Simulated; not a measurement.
# As2EuMn2, a composed functional: a self-consistent calculation at fixed positions

Program: an electronic-structure code (development build), plane waves with its own PAW datasets. The cell is strained, with displaced atoms. It was generated, and needn't be a real material.

## Input

Lengths are in Å, energies in eV and positions fractional. Keys for the starting density, mixing and convergence are left out.

```yaml
crystal:
  lattice:
    - [2.069598, 3.495947, -0.027936]
    - [-2.148446, 3.54147, -0.073019]
    - [0.07598, -0.098231, 6.876211]
  atoms:
    - { symbol: As, position: [0.32854, 0.31487, 0.232531] }
    - { symbol: As, position: [0.644207, 0.674449, 0.761653] }
    - { symbol: Eu, position: [0.997862, 0.993187, 0.998286], spin: 7.0 }
    - { symbol: Mn, position: [0.363221, 0.322637, 0.594387], spin: 4.5 }
    - { symbol: Mn, position: [0.602417, 0.690298, 0.378999], spin: 4.5 }
kpoints:
  mp_grid: { grid: [5, 5, 3], shift: [0, 0, 0] }
magnetization:
  spin_polarized: true
scf:
  occupations: { method: fermi_dirac }
hamiltonian:
  pseudopotentials: { kind: paw }
  xc: { preset: r2scan0, exx: 0.377 }
basis:
  ecutwfc: 500
```

## Result

- Free energy: -26312.4281 eV per cell, -5262.4856 eV per atom (its zero depends on the PAW datasets)
- Energy extrapolated to zero smearing: -26312.4281 eV per cell
- Valence electrons: 77
- k-points at the start of the run: 38
- Spin: collinear
- Total spin moment of the cell: about 7.0 μB

Electrons near each atom are the smooth valence density's integral over a sphere (radii in Å: As 1.40, Eu 1.40, Mn 1.40). The spheres may overlap, only waves up to 11 Å⁻¹ are summed, and the values aren't ionic charges. The spin moments are the program's own, from other spheres that don't overlap.

| Atom | Electrons | Spin moment, μB |
|---|---|---|
| As 1 | 14.51 | -0.02 |
| As 2 | 14.41 | -0.03 |
| Eu 3 | 15.02 | 6.87 |
| Mn 4 | 14.13 | 4.34 |
| Mn 5 | 14.14 | -4.35 |

Long-wave Fourier components of the smooth valence density, as its integral over the cell times exp(-iG·r), in electrons:

| h k l | d, Å | Re | Im |
|---|---|---|---|
| 0 0 1 | 6.873 | -3.88 | -1.57 |
| 0 1 0 | 3.651 | -7.56 | 0.53 |
| 1 0 0 | 3.583 | -17.5 | -2.70 |
| 1 1 0 | 3.517 | -7.88 | -1.27 |
| 0 0 2 | 3.437 | -6.05 | 0.23 |
| 0 1 -1 | 3.270 | 23.6 | 1.32 |
| 1 0 1 | 3.182 | 12.7 | 2.37 |
| 0 1 1 | 3.181 | 9.38 | 0.34 |
| 1 0 -1 | 3.172 | 29.8 | 1.21 |
| 1 1 -1 | 3.167 | 9.51 | -1.73 |
| 1 1 1 | 3.096 | 19.6 | 1.90 |
| 0 1 -2 | 2.545 | 33.4 | -2.92 |
| 1 1 -2 | 2.493 | -3.52 | 2.64 |
| 1 0 2 | 2.485 | 0.43 | -2.99 |

This state isn't known to be the ground state.
